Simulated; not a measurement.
# Ru4Sb2O8, a composed functional: a self-consistent calculation at fixed positions

Program: an electronic-structure code (development build), plane waves with its own PAW datasets. The cell is a known structure type with other elements put in, at an estimated volume. It was generated, and needn't be a real material.

## Input

Lengths are in Å, energies in eV and positions fractional. Keys for the starting density, mixing and convergence are left out.

```yaml
crystal:
  lattice:
    - [0.0, 4.31193597, 4.31193597]
    - [4.31193597, 0.0, 4.31193597]
    - [4.31193597, 4.31193597, 0.0]
  atoms:
    - { symbol: Ru, position: [0.5, 0.5, 0.5] }
    - { symbol: Ru, position: [0.0, 0.5, 0.5] }
    - { symbol: Ru, position: [0.5, 0.5, 0.0] }
    - { symbol: Ru, position: [0.5, 0.0, 0.5] }
    - { symbol: Sb, position: [0.125, 0.125, 0.125] }
    - { symbol: Sb, position: [0.875, 0.875, 0.875] }
    - { symbol: O, position: [0.2439, 0.2439, 0.2439] }
    - { symbol: O, position: [0.2317, 0.7561, 0.7561] }
    - { symbol: O, position: [0.2439, 0.2439, 0.7683] }
    - { symbol: O, position: [0.7561, 0.2317, 0.7561] }
    - { symbol: O, position: [0.7683, 0.2439, 0.2439] }
    - { symbol: O, position: [0.7561, 0.7561, 0.7561] }
    - { symbol: O, position: [0.2439, 0.7683, 0.2439] }
    - { symbol: O, position: [0.7561, 0.7561, 0.2317] }
kpoints:
  mp_grid: { grid: [4, 4, 4], shift: [0.0, 0.0, 0.0] }
magnetization:
  spin_polarized: false
scf:
  occupations: { method: tetrahedron }
  lower_state_search: "off"
hamiltonian:
  pseudopotentials: { kind: paw }
  xc: { exchange: r2scan, correlation: pbe }
basis:
  ecutwfc: 500
```

## Result

- Free energy: -41089.8264 eV per cell, -2934.9876 eV per atom (its zero depends on the PAW datasets)
- Valence electrons: 142
- k-points at the start of the run: 8
- Spin: not polarised

Electrons near each atom are the smooth valence density's integral over a sphere (radii in Å: Ru 1.40, Sb 1.40, O 0.95). The spheres may overlap, only waves up to 11 Å⁻¹ are summed, and the values aren't ionic charges.

| Atom | Electrons |
|---|---|
| Ru 1 | 15.02 |
| Ru 2 | 15.02 |
| Ru 3 | 15.02 |
| Ru 4 | 15.02 |
| Sb 5 | 15.11 |
| Sb 6 | 15.11 |
| O 7 | 5.89 |
| O 8 | 5.89 |
| O 9 | 5.89 |
| O 10 | 5.89 |
| O 11 | 5.89 |
| O 12 | 5.89 |
| O 13 | 5.89 |
| O 14 | 5.89 |

Long-wave Fourier components of the smooth valence density, as its integral over the cell times exp(-iG·r), in electrons:

| h k l | d, Å | Re | Im |
|---|---|---|---|
| 0 0 1 | 4.979 | -7.08 | 0.00 |
| 0 1 0 | 4.979 | -7.08 | 0.00 |
| 1 0 0 | 4.979 | -7.08 | 0.00 |
| 1 1 1 | 4.979 | 7.08 | 0.00 |
| 1 2 1 | 3.049 | -17.9 | 0.00 |
| 2 1 1 | 3.049 | -17.9 | 0.00 |
| 0 1 -1 | 3.049 | 17.9 | 0.00 |
| 1 0 -1 | 3.049 | 17.9 | 0.00 |
| 1 1 2 | 3.049 | -17.9 | 0.00 |
| 1 -1 0 | 3.049 | 17.9 | 0.00 |
| 0 1 2 | 2.600 | -28.4 | 0.00 |
| 0 2 1 | 2.600 | -28.4 | 0.00 |
| 1 0 2 | 2.600 | -28.4 | 0.00 |
| 1 1 -1 | 2.600 | 28.4 | 0.00 |

This state isn't known to be the ground state.
